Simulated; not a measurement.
# Mo6Se8, PBE: a self-consistent calculation at fixed positions

Program: an electronic-structure code (development build), plane waves with its own PAW datasets. The cell is a known structure type with other elements put in, then strained and with its atoms displaced. It was generated, and needn't be a real material.

## Input

Lengths are in Å, energies in eV and positions fractional. Keys for the starting density, mixing and convergence are left out.

```yaml
crystal:
  lattice:
    - [4.901446, 2.901386, 3.706393]
    - [-4.867786, 2.747599, 3.778497]
    - [-0.116354, -5.666462, 3.755635]
  atoms:
    - { symbol: Mo, position: [0.967726, 0.271581, 0.077547] }
    - { symbol: Mo, position: [0.083022, 0.963098, 0.257389] }
    - { symbol: Mo, position: [0.27282, 0.099072, 0.950844] }
    - { symbol: Mo, position: [0.037858, 0.728703, 0.933616] }
    - { symbol: Mo, position: [0.925738, 0.046221, 0.750341] }
    - { symbol: Mo, position: [0.737633, 0.909531, 0.044037] }
    - { symbol: Se, position: [0.284737, 0.281517, 0.267032] }
    - { symbol: Se, position: [0.729071, 0.711041, 0.702282] }
    - { symbol: Se, position: [0.87202, 0.620674, 0.253535] }
    - { symbol: Se, position: [0.23749, 0.872994, 0.623577] }
    - { symbol: Se, position: [0.621327, 0.238329, 0.875883] }
    - { symbol: Se, position: [0.109447, 0.386537, 0.760325] }
    - { symbol: Se, position: [0.756054, 0.151399, 0.391011] }
    - { symbol: Se, position: [0.370066, 0.741964, 0.117282] }
kpoints:
  mp_grid: { grid: [3, 3, 3], shift: [0.0, 0.5, 0.0] }
magnetization:
  spin_polarized: false
scf:
  occupations: { method: fermi_dirac }
  lower_state_search: "off"
hamiltonian:
  pseudopotentials: { kind: paw }
  xc: pbe
basis:
  ecutwfc: 420
```

## Result

- Free energy: -73495.1062 eV per cell, -5249.6504 eV per atom (its zero depends on the PAW datasets)
- Energy extrapolated to zero smearing: -73494.9494 eV per cell
- Valence electrons: 212
- k-points at the start of the run: 14
- Spin: not polarised

Electrons near each atom are the smooth valence density's integral over a sphere (radii in Å: Mo 1.40, Se 1.40). The spheres may overlap, only waves up to 11 Å⁻¹ are summed, and the values aren't ionic charges.

| Atom | Electrons |
|---|---|
| Mo 1 | 12.96 |
| Mo 2 | 12.86 |
| Mo 3 | 12.90 |
| Mo 4 | 12.92 |
| Mo 5 | 12.93 |
| Mo 6 | 12.79 |
| Se 7 | 15.24 |
| Se 8 | 15.03 |
| Se 9 | 15.09 |
| Se 10 | 15.04 |
| Se 11 | 15.11 |
| Se 12 | 15.18 |
| Se 13 | 14.95 |
| Se 14 | 15.06 |

Long-wave Fourier components of the smooth valence density, as its integral over the cell times exp(-iG·r), in electrons:

| h k l | d, Å | Re | Im |
|---|---|---|---|
| 0 0 1 | 6.782 | 39.2 | 0.48 |
| 1 0 0 | 6.774 | 40.3 | 0.02 |
| 0 1 0 | 6.740 | 31.6 | -2.32 |
| 1 0 -1 | 4.964 | 7.89 | -6.22 |
| 1 -1 0 | 4.882 | 4.18 | -3.13 |
| 0 1 -1 | 4.831 | 5.60 | -3.50 |
| 0 1 1 | 4.732 | -0.72 | 0.63 |
| 1 1 0 | 4.680 | -2.38 | -0.38 |
| 1 0 1 | 4.639 | -2.06 | -3.39 |
| 1 -1 -1 | 4.028 | -1.34 | 5.84 |
| 1 1 -1 | 3.967 | -7.09 | 3.73 |
| 1 -1 1 | 3.900 | -2.76 | 0.56 |
| 1 1 1 | 3.747 | -9.96 | 2.68 |
| 0 0 2 | 3.391 | -32.6 | -1.69 |

This state isn't known to be the ground state.
